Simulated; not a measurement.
# UBr4O4K2, a composed functional: a self-consistent calculation at fixed positions

Program: an electronic-structure code (development build), plane waves with its own PAW datasets. The cell matches entry 4326618 of the Crystallography Open Database, at 1.000 times its volume per atom.

## Input

Lengths are in Å, energies in eV and positions fractional. Keys for the starting density, mixing and convergence are left out.

```yaml
crystal:
  lattice:
    - [6.7525, 0.0, 0.0]
    - [-3.1495, 6.05452, 0.0]
    - [-1.24925, -1.24175, 7.36531]
  atoms:
    - { symbol: U, position: [0.0, 0.0, 0.0] }
    - { symbol: Br, position: [0.17568, 0.39902, 0.85341] }
    - { symbol: Br, position: [0.82432, 0.60098, 0.14659] }
    - { symbol: Br, position: [0.2206, 0.24392, 0.35314] }
    - { symbol: Br, position: [0.7794, 0.75608, 0.64686] }
    - { symbol: O, position: [0.2485, 0.9784, 0.985] }
    - { symbol: O, position: [0.7515, 0.0216, 0.015] }
    - { symbol: O, position: [0.7212, 0.2034, 0.4348] }
    - { symbol: O, position: [0.2788, 0.7966, 0.5652] }
    - { symbol: K, position: [0.42962, 0.7726, 0.25175] }
    - { symbol: K, position: [0.57038, 0.2274, 0.74825] }
kpoints:
  mp_grid: { grid: [3, 3, 3], shift: [0.5, 0.5, 0.5] }
magnetization:
  spin_polarized: false
scf:
  occupations: { method: fermi_dirac }
  lower_state_search: standard
hamiltonian:
  pseudopotentials: { kind: paw }
  xc: { exchange: r2scan, correlation: pbe }
basis:
  ecutwfc: 500
```

## Result

- Free energy: -30627.1321 eV per cell, -2784.2847 eV per atom (its zero depends on the PAW datasets)
- Energy extrapolated to zero smearing: -30626.8468 eV per cell
- Valence electrons: 84
- k-points at the start of the run: 14
- Spin: not polarised

Electrons near each atom are the smooth valence density's integral over a sphere (radii in Å: U 1.40, Br 1.40, O 0.95, K 1.40). The spheres may overlap, only waves up to 11 Å⁻¹ are summed, and the values aren't ionic charges.

| Atom | Electrons |
|---|---|
| U 1 | 12.07 |
| Br 2 | 6.08 |
| Br 3 | 6.08 |
| Br 4 | 6.01 |
| Br 5 | 6.01 |
| O 6 | 5.89 |
| O 7 | 5.89 |
| O 8 | 5.19 |
| O 9 | 5.19 |
| K 10 | 7.82 |
| K 11 | 7.82 |

Long-wave Fourier components of the smooth valence density, as the integral over the cell of the density times exp(-iG·r), in electrons:

| h k l | d, Å | Re | Im |
|---|---|---|---|
| 0 0 1 | 7.365 | 12.3 | 0.00 |
| 0 1 0 | 5.970 | 18.3 | 0.00 |
| 1 0 0 | 5.840 | 2.29 | 0.00 |
| 1 -1 0 | 5.793 | 2.47 | 0.00 |
| 1 0 -1 | 5.170 | 14.7 | 0.00 |
| 0 1 -1 | 5.068 | 5.91 | 0.00 |
| 1 -1 -1 | 4.691 | 6.52 | 0.00 |
| 1 -1 1 | 4.427 | 18.4 | 0.00 |
| 0 1 1 | 4.301 | 17.0 | 0.00 |
| 1 0 1 | 4.149 | 10.4 | 0.00 |
| 0 0 2 | 3.683 | 7.57 | 0.00 |
| 1 0 -2 | 3.485 | 6.46 | 0.00 |
| 1 1 0 | 3.431 | 6.37 | 0.00 |
| 1 1 -1 | 3.421 | 12.3 | 0.00 |

This state isn't known to be the ground state.
